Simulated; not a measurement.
# Si4Tb2Ag4, r2SCAN: a self-consistent calculation at fixed positions

Program: an electronic-structure code (development build), plane waves with its own PAW datasets. The cell is disordered. It was generated, and needn't be a real material.

## Input

Lengths are in Å, energies in eV and positions fractional. Keys for the starting density, mixing and convergence are left out.

```yaml
crystal:
  lattice:
    - [5.086617, -0.957156, -0.373271]
    - [-0.131626, 5.565957, 1.000007]
    - [-1.499884, -0.522051, 7.02153]
  atoms:
    - { symbol: Si, position: [0.195753, 0.125188, 0.582533] }
    - { symbol: Si, position: [0.875084, 0.23494, 0.70973] }
    - { symbol: Si, position: [0.542233, 0.457561, 0.670367] }
    - { symbol: Si, position: [0.982509, 0.879179, 0.242279] }
    - { symbol: Tb, position: [0.584259, 0.438856, 0.217464] }
    - { symbol: Tb, position: [0.537937, 0.897986, 0.445669] }
    - { symbol: Ag, position: [0.201414, 0.045828, 0.969869] }
    - { symbol: Ag, position: [0.020213, 0.531998, 0.993987] }
    - { symbol: Ag, position: [0.525108, 0.791218, 0.867725] }
    - { symbol: Ag, position: [0.024399, 0.650706, 0.566525] }
kpoints:
  mp_grid: { grid: [4, 3, 3], shift: [0.5, 0.5, 0.0] }
magnetization:
  spin_polarized: false
scf:
  occupations: { method: fermi_dirac }
  lower_state_search: standard
hamiltonian:
  pseudopotentials: { kind: paw }
  xc: r2scan
basis:
  ecutwfc: 500
```

## Result

- Free energy: -52873.1063 eV per cell, -5287.3106 eV per atom (its zero depends on the PAW datasets)
- Energy extrapolated to zero smearing: -52872.9345 eV per cell
- Valence electrons: 130
- k-points at the start of the run: 18
- Spin: not polarised

Electrons near each atom are the smooth valence density's integral over a sphere (radii in Å: Si 1.40, Tb 1.40, Ag 1.40). The spheres may overlap, only waves up to 11 Å⁻¹ are summed, and the values aren't ionic charges.

| Atom | Electrons |
|---|---|
| Si 1 | 3.48 |
| Si 2 | 3.69 |
| Si 3 | 3.56 |
| Si 4 | 3.31 |
| Tb 5 | 16.83 |
| Tb 6 | 17.01 |
| Ag 7 | 18.21 |
| Ag 8 | 18.11 |
| Ag 9 | 18.15 |
| Ag 10 | 18.31 |

Long-wave Fourier components of the smooth valence density, as its integral over the cell times exp(-iG·r), in electrons:

| h k l | d, Å | Re | Im |
|---|---|---|---|
| 0 0 1 | 6.940 | 12.9 | 5.98 |
| 0 1 0 | 5.514 | -6.18 | 28.3 |
| 1 0 0 | 4.911 | -4.50 | -5.66 |
| 1 0 -1 | 4.572 | -3.01 | -24.7 |
| 0 1 1 | 4.432 | -16.5 | -1.43 |
| 0 1 -1 | 4.211 | 9.17 | -17.8 |
| 1 -1 0 | 4.090 | -15.2 | -11.1 |
| 1 -1 -1 | 3.971 | 22.8 | 5.07 |
| 1 0 1 | 3.613 | 14.7 | -2.12 |
| 0 0 2 | 3.470 | 30.1 | 9.13 |
| 1 1 0 | 3.353 | -20.8 | -17.5 |
| 1 0 -2 | 3.232 | 24.4 | 3.26 |
| 1 -1 1 | 3.200 | -1.87 | -13.3 |
| 1 1 -1 | 3.194 | -3.21 | -8.51 |

This state isn't known to be the ground state.
